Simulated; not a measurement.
# InPd2Er, PBE: a self-consistent calculation at fixed positions

Program: an electronic-structure code (development build), plane waves with its own PAW datasets. The cell is a known structure type with other elements put in, then strained and with its atoms displaced. It was generated, and needn't be a real material.

## Input

Lengths are in Å, energies in eV and positions fractional. Keys for the starting density, mixing and convergence are left out.

```yaml
crystal:
  lattice:
    - [0.010347, 3.300374, 3.258851]
    - [3.259923, 0.014762, 3.254435]
    - [3.212161, 3.248196, 0.062524]
  atoms:
    - { symbol: In, position: [0.521486, 0.492449, 0.54984] }
    - { symbol: Pd, position: [0.288515, 0.214926, 0.204589] }
    - { symbol: Pd, position: [0.744418, 0.739319, 0.78227] }
    - { symbol: Er, position: [0.015077, 0.972914, 0.017255] }
kpoints:
  mp_grid: { grid: [5, 5, 5], shift: [0.0, 0.0, 0.5] }
magnetization:
  spin_polarized: false
scf:
  occupations: { method: fermi_dirac, width: 0.0843 }
  lower_state_search: "off"
hamiltonian:
  pseudopotentials: { kind: paw }
  xc: pbe
basis:
  ecutwfc: 420
```

## Result

- Free energy: -31631.2406 eV per cell, -7907.8102 eV per atom (its zero depends on the PAW datasets)
- Energy extrapolated to zero smearing: -31631.0035 eV per cell
- Valence electrons: 71
- k-points at the start of the run: 63
- Spin: not polarised

Electrons near each atom are the smooth valence density's integral over a sphere (radii in Å: In 1.40, Pd 1.40, Er 1.40). The spheres may overlap, only waves up to 11 Å⁻¹ are summed, and the values aren't ionic charges.

| Atom | Electrons |
|---|---|
| In 1 | 11.82 |
| Pd 2 | 17.58 |
| Pd 3 | 17.50 |
| Er 4 | 20.30 |

Long-wave Fourier components of the smooth valence density, as its integral over the cell times exp(-iG·r), in electrons:

| h k l | d, Å | Re | Im |
|---|---|---|---|
| 1 1 1 | 3.776 | 3.37 | 2.57 |
| 1 0 0 | 3.759 | 3.83 | 0.03 |
| 0 1 0 | 3.753 | 9.39 | 2.68 |
| 0 0 1 | 3.680 | 14.3 | 1.23 |
| 1 0 1 | 3.266 | -2.34 | -5.11 |
| 0 1 1 | 3.230 | -0.02 | -5.51 |
| 1 1 0 | 3.224 | -1.39 | -0.54 |
| 2 1 1 | 2.319 | 34.8 | -4.83 |
| 1 -1 0 | 2.310 | 34.1 | -8.45 |
| 1 2 1 | 2.303 | 34.0 | 3.53 |
| 1 1 2 | 2.283 | 31.9 | -3.34 |
| 0 1 -1 | 2.271 | 33.8 | 6.95 |
| 1 0 -1 | 2.262 | 33.2 | -1.21 |
| 2 0 1 | 1.980 | 6.22 | -0.47 |

This state isn't known to be the ground state.
